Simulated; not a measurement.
# Tl2Ta2S4, r2SCAN: a self-consistent calculation at fixed positions

Program: an electronic-structure code (development build), plane waves with its own PAW datasets. The cell is a known structure type with other elements put in, at an estimated volume, with no exact symmetry. It was generated, and needn't be a real material.

## Input

Lengths are in Å, energies in eV and positions fractional. Keys for the starting density, mixing and convergence are left out.

```yaml
crystal:
  lattice:
    - [0.00248603, -0.00240467, 6.24588339]
    - [3.92165277, -3.91861931, 3.12601082]
    - [3.91931037, 3.91876295, -3.12289097]
  atoms:
    - { symbol: Tl, position: [0.25592, 0.996272, 0.006963] }
    - { symbol: Tl, position: [0.749134, 0.000686, 0.993618] }
    - { symbol: Ta, position: [0.757299, 0.495916, 0.501431] }
    - { symbol: Ta, position: [0.253266, 0.500153, 0.49794] }
    - { symbol: S, position: [0.661808, 0.499802, 0.825184] }
    - { symbol: S, position: [0.154114, 0.181296, 0.502321] }
    - { symbol: S, position: [0.343127, 0.497824, 0.181993] }
    - { symbol: S, position: [0.858276, 0.80799, 0.508032] }
kpoints:
  mp_grid: { grid: [4, 3, 3], shift: [0.0, 0.0, 0.0] }
magnetization:
  spin_polarized: false
scf:
  occupations: { method: fermi_dirac, width: 0.0149 }
  lower_state_search: "off"
hamiltonian:
  pseudopotentials: { kind: paw }
  xc: r2scan
basis:
  ecutwfc: 500
```

## Result

- Free energy: -46434.0767 eV per cell, -5804.2596 eV per atom (its zero depends on the PAW datasets)
- Energy extrapolated to zero smearing: -46434.0756 eV per cell
- Valence electrons: 76
- k-points at the start of the run: 19
- Spin: not polarised

Electrons near each atom are the smooth valence density's integral over a sphere (radii in Å: Tl 1.40, Ta 1.40, S 1.32). The spheres may overlap, only waves up to 11 Å⁻¹ are summed, and the values aren't ionic charges.

| Atom | Electrons |
|---|---|
| Tl 1 | 11.19 |
| Tl 2 | 11.19 |
| Ta 3 | 11.43 |
| Ta 4 | 11.44 |
| S 5 | 5.47 |
| S 6 | 5.53 |
| S 7 | 5.52 |
| S 8 | 5.56 |

Long-wave Fourier components of the smooth valence density, as its integral over the cell times exp(-iG·r), in electrons:

| h k l | d, Å | Re | Im |
|---|---|---|---|
| 0 0 1 | 5.542 | -5.11 | 0.14 |
| 0 1 0 | 5.542 | -5.56 | 0.00 |
| 1 1 0 | 4.887 | 0.11 | -0.01 |
| 1 1 -1 | 4.886 | 0.39 | 0.06 |
| 1 0 -1 | 4.883 | -0.16 | 0.06 |
| 1 0 0 | 4.882 | 0.34 | -0.14 |
| 0 1 1 | 3.921 | 28.0 | 0.41 |
| 0 1 -1 | 3.917 | 28.3 | 0.11 |
| 2 1 -1 | 3.123 | -16.8 | 1.01 |
| 1 2 0 | 3.059 | -8.48 | -0.16 |
| 1 1 1 | 3.058 | 7.62 | -0.28 |
| 1 2 -1 | 3.058 | 9.38 | 0.38 |
| 1 0 -2 | 3.057 | 9.37 | 0.24 |
| 1 1 -2 | 3.057 | -7.04 | -0.38 |

This state isn't known to be the ground state.
